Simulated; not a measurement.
# Cr2C3, PBE with spin-orbit coupling: a self-consistent calculation at fixed positions

Program: an electronic-structure code (development build), plane waves with its own PAW datasets. The cell is a known structure type with other elements put in, at an estimated volume. It was generated, and needn't be a real material.

## Input

Lengths are in Å, energies in eV and positions fractional. Keys for the starting density, mixing and convergence are left out.

```yaml
crystal:
  lattice:
    - [2.289564, 2.227479, 0.0]
    - [2.289564, -2.227479, 0.0]
    - [-1.163095, 0.0, -4.581289]
  atoms:
    - { symbol: Cr, position: [0.8087, 0.8087, 0.2011], spin: 3, spin_axis: [-0.24607, 0.0, -0.96925] }
    - { symbol: Cr, position: [0.1913, 0.1913, 0.7989], spin: -3, spin_axis: [-0.24607, 0.0, -0.96925] }
    - { symbol: C, position: [0.2989, 0.2989, 0.2615] }
    - { symbol: C, position: [0.7011, 0.7011, 0.7385] }
    - { symbol: C, position: [0.5, 0.5, 0.5] }
kpoints:
  mp_grid: { grid: [6, 6, 4], shift: [0.0, 0.0, 0.0] }
magnetization:
  noncollinear: true
  spin_orbit: true
scf:
  occupations: { method: fermi_dirac }
hamiltonian:
  pseudopotentials: { kind: paw_fr }
  xc: pbe
basis:
  ecutwfc: 420
```

## Result

- Free energy: -7505.1295 eV per cell, -1501.0259 eV per atom (its zero depends on the PAW datasets)
- Energy extrapolated to zero smearing: -7505.0852 eV per cell
- Valence electrons: 40
- k-points at the start of the run: 78
- Spin: spinor wavefunctions
- Total spin moment of the cell: about (0.0, 0.0, 0.0) μB

Electrons near each atom are the smooth valence density's integral over a sphere (radii in Å: Cr 1.40, C 1.06). The spheres may overlap, only waves up to 11 Å⁻¹ are summed, and the values aren't ionic charges. The spin moments are the program's own, under a smooth weight round each atom that overlaps its neighbours', so an atom can show some of a neighbour's spin and they needn't add up to the total.

| Atom | Electrons | Spin moment (x, y, z), μB |
|---|---|---|
| Cr 1 | 13.55 | -0.28, 0.00, -2.27 |
| Cr 2 | 13.55 | 0.28, 0.00, 2.27 |
| C 3 | 4.46 | -0.01, 0.00, -0.05 |
| C 4 | 4.46 | 0.01, 0.00, 0.05 |
| C 5 | 5.01 | 0.00, 0.00, 0.00 |

Long-wave Fourier components of the smooth valence density, as its integral over the cell times exp(-iG·r), in electrons:

| h k l | d, Å | Re | Im |
|---|---|---|---|
| 0 0 1 | 4.581 | 3.49 | 0.00 |
| 0 1 0 | 3.144 | 3.09 | 0.00 |
| 1 0 0 | 3.144 | 3.09 | 0.00 |
| 0 1 -1 | 2.833 | -7.54 | 0.00 |
| 1 0 -1 | 2.833 | -7.54 | 0.00 |
| 0 1 1 | 2.404 | 14.2 | 0.00 |
| 1 0 1 | 2.404 | 14.2 | 0.00 |
| 0 0 2 | 2.291 | -14.0 | 0.00 |
| 1 -1 0 | 2.228 | 19.5 | 0.00 |
| 1 1 -1 | 2.223 | -16.0 | 0.00 |
| 1 1 0 | 2.219 | -11.9 | 0.00 |
| 0 1 -2 | 2.027 | -12.2 | 0.00 |
| 1 0 -2 | 2.027 | -12.2 | 0.00 |
| 1 -1 1 | 2.003 | 2.53 | 0.00 |

This state isn't known to be the ground state.
